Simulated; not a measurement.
# As2I4, PBE: a self-consistent calculation at fixed positions

Program: an electronic-structure code (development build), plane waves with its own PAW datasets. The cell is a known structure type with other elements put in, then strained and with its atoms displaced. It was generated, and needn't be a real material.

## Input

Lengths are in Å, energies in eV and positions fractional. Keys for the starting density, mixing and convergence are left out.

```yaml
crystal:
  lattice:
    - [4.317889, -0.009194, -0.027267]
    - [0.960433, 6.989195, -0.004731]
    - [1.93313, 0.897649, 6.964869]
  atoms:
    - { symbol: As, position: [0.601249, 0.126603, 0.965429] }
    - { symbol: As, position: [0.39623, 0.859349, 0.032553] }
    - { symbol: I, position: [0.449255, 0.22988, 0.669404] }
    - { symbol: I, position: [0.561386, 0.773822, 0.337016] }
    - { symbol: I, position: [0.187471, 0.293801, 0.188673] }
    - { symbol: I, position: [0.822179, 0.693596, 0.806828] }
kpoints:
  mp_grid: { grid: [4, 3, 3], shift: [0.5, 0.0, 0.0] }
magnetization:
  spin_polarized: false
scf:
  occupations: { method: cold, width: 0.0112 }
  lower_state_search: "off"
hamiltonian:
  pseudopotentials: { kind: paw }
  xc: pbe
basis:
  ecutwfc: 420
```

## Result

- Free energy: -39762.8153 eV per cell, -6627.1359 eV per atom (its zero depends on the PAW datasets)
- Energy extrapolated to zero smearing: -39762.8153 eV per cell
- Valence electrons: 98
- k-points at the start of the run: 18
- Spin: not polarised

Electrons near each atom are the smooth valence density's integral over a sphere (radii in Å: As 1.40, I 1.40). The spheres may overlap, only waves up to 11 Å⁻¹ are summed, and the values aren't ionic charges.

| Atom | Electrons |
|---|---|
| As 1 | 14.57 |
| As 2 | 14.46 |
| I 3 | 15.17 |
| I 4 | 15.13 |
| I 5 | 15.16 |
| I 6 | 15.14 |

Long-wave Fourier components of the smooth valence density, as its integral over the cell times exp(-iG·r), in electrons:

| h k l | d, Å | Re | Im |
|---|---|---|---|
| 0 0 1 | 6.977 | 22.5 | 0.62 |
| 0 1 0 | 6.933 | 13.0 | 0.38 |
| 0 1 1 | 5.268 | 14.8 | -1.17 |
| 0 1 -1 | 4.630 | 8.06 | 0.77 |
| 1 0 0 | 4.151 | -32.1 | 0.34 |
| 1 0 1 | 4.023 | -19.4 | -1.04 |
| 1 1 1 | 3.766 | -30.1 | 0.20 |
| 1 1 0 | 3.725 | -36.5 | 0.19 |
| 0 0 2 | 3.488 | -8.05 | 0.24 |
| 0 2 0 | 3.467 | -42.3 | -1.17 |
| 1 -1 0 | 3.417 | 0.15 | -0.50 |
| 0 1 2 | 3.290 | -9.91 | 1.53 |
| 0 2 1 | 3.277 | 23.1 | 0.04 |
| 1 -1 1 | 3.250 | 15.8 | -1.15 |

This state isn't known to be the ground state.
